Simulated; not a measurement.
# FeTi2I4, PBE: a self-consistent calculation at fixed positions

Program: an electronic-structure code (development build), plane waves with its own PAW datasets. The cell is a known structure type with other elements put in, then strained and with its atoms displaced. It was generated, and needn't be a real material.

## Input

Lengths are in Å, energies in eV and positions fractional. Keys for the starting density, mixing and convergence are left out.

```yaml
crystal:
  lattice:
    - [-0.000374, 4.176818, 0.031442]
    - [7.197319, -0.000647, -0.002934]
    - [-3.583292, 2.034081, -7.226138]
  atoms:
    - { symbol: Fe, position: [0.029974, 0.016209, 0.993711] }
    - { symbol: Ti, position: [0.163943, 0.776911, 0.562087] }
    - { symbol: Ti, position: [0.726575, 0.264504, 0.507095] }
    - { symbol: I, position: [0.299705, 0.992156, 0.273608] }
    - { symbol: I, position: [0.44838, 0.051652, 0.78624] }
    - { symbol: I, position: [0.875056, 0.430763, 0.263655] }
    - { symbol: I, position: [0.079553, 0.505898, 0.790603] }
kpoints:
  mp_grid: { grid: [5, 3, 3], shift: [0.5, 0.5, 0.5] }
magnetization:
  spin_polarized: false
scf:
  occupations: { method: fermi_dirac }
  lower_state_search: "off"
hamiltonian:
  pseudopotentials: { kind: paw }
  xc: pbe
basis:
  ecutwfc: 420
```

## Result

- Free energy: -39529.2118 eV per cell, -5647.0303 eV per atom (its zero depends on the PAW datasets)
- Energy extrapolated to zero smearing: -39528.9941 eV per cell
- Valence electrons: 108
- k-points at the start of the run: 23
- Spin: not polarised

Electrons near each atom are the smooth valence density's integral over a sphere (radii in Å: Fe 1.40, Ti 1.40, I 1.40). The spheres may overlap, only waves up to 11 Å⁻¹ are summed, and the values aren't ionic charges.

| Atom | Electrons |
|---|---|
| Fe 1 | 15.56 |
| Ti 2 | 10.56 |
| Ti 3 | 10.62 |
| I 4 | 15.08 |
| I 5 | 15.28 |
| I 6 | 15.10 |
| I 7 | 15.06 |

Long-wave Fourier components of the smooth valence density, as its integral over the cell times exp(-iG·r), in electrons:

| h k l | d, Å | Re | Im |
|---|---|---|---|
| 0 0 1 | 7.243 | -1.95 | 4.53 |
| 0 1 0 | 6.452 | 16.0 | -11.4 |
| 0 1 -1 | 6.439 | 17.2 | -0.44 |
| 1 0 0 | 4.029 | 20.3 | -14.3 |
| 0 1 1 | 4.014 | 6.95 | -1.47 |
| 0 1 -2 | 4.005 | 5.09 | 2.80 |
| 1 0 1 | 3.997 | 19.1 | -9.30 |
| 0 0 2 | 3.621 | -16.7 | 10.7 |
| 1 -1 1 | 3.613 | 12.4 | 1.08 |
| 1 1 0 | 3.612 | -0.64 | -16.6 |
| 0 2 -1 | 3.599 | 13.6 | -7.94 |
| 1 -1 0 | 3.251 | -33.5 | -23.4 |
| 1 1 -1 | 3.248 | 19.7 | 6.74 |
| 0 2 0 | 3.226 | 33.7 | 3.59 |

This state isn't known to be the ground state.
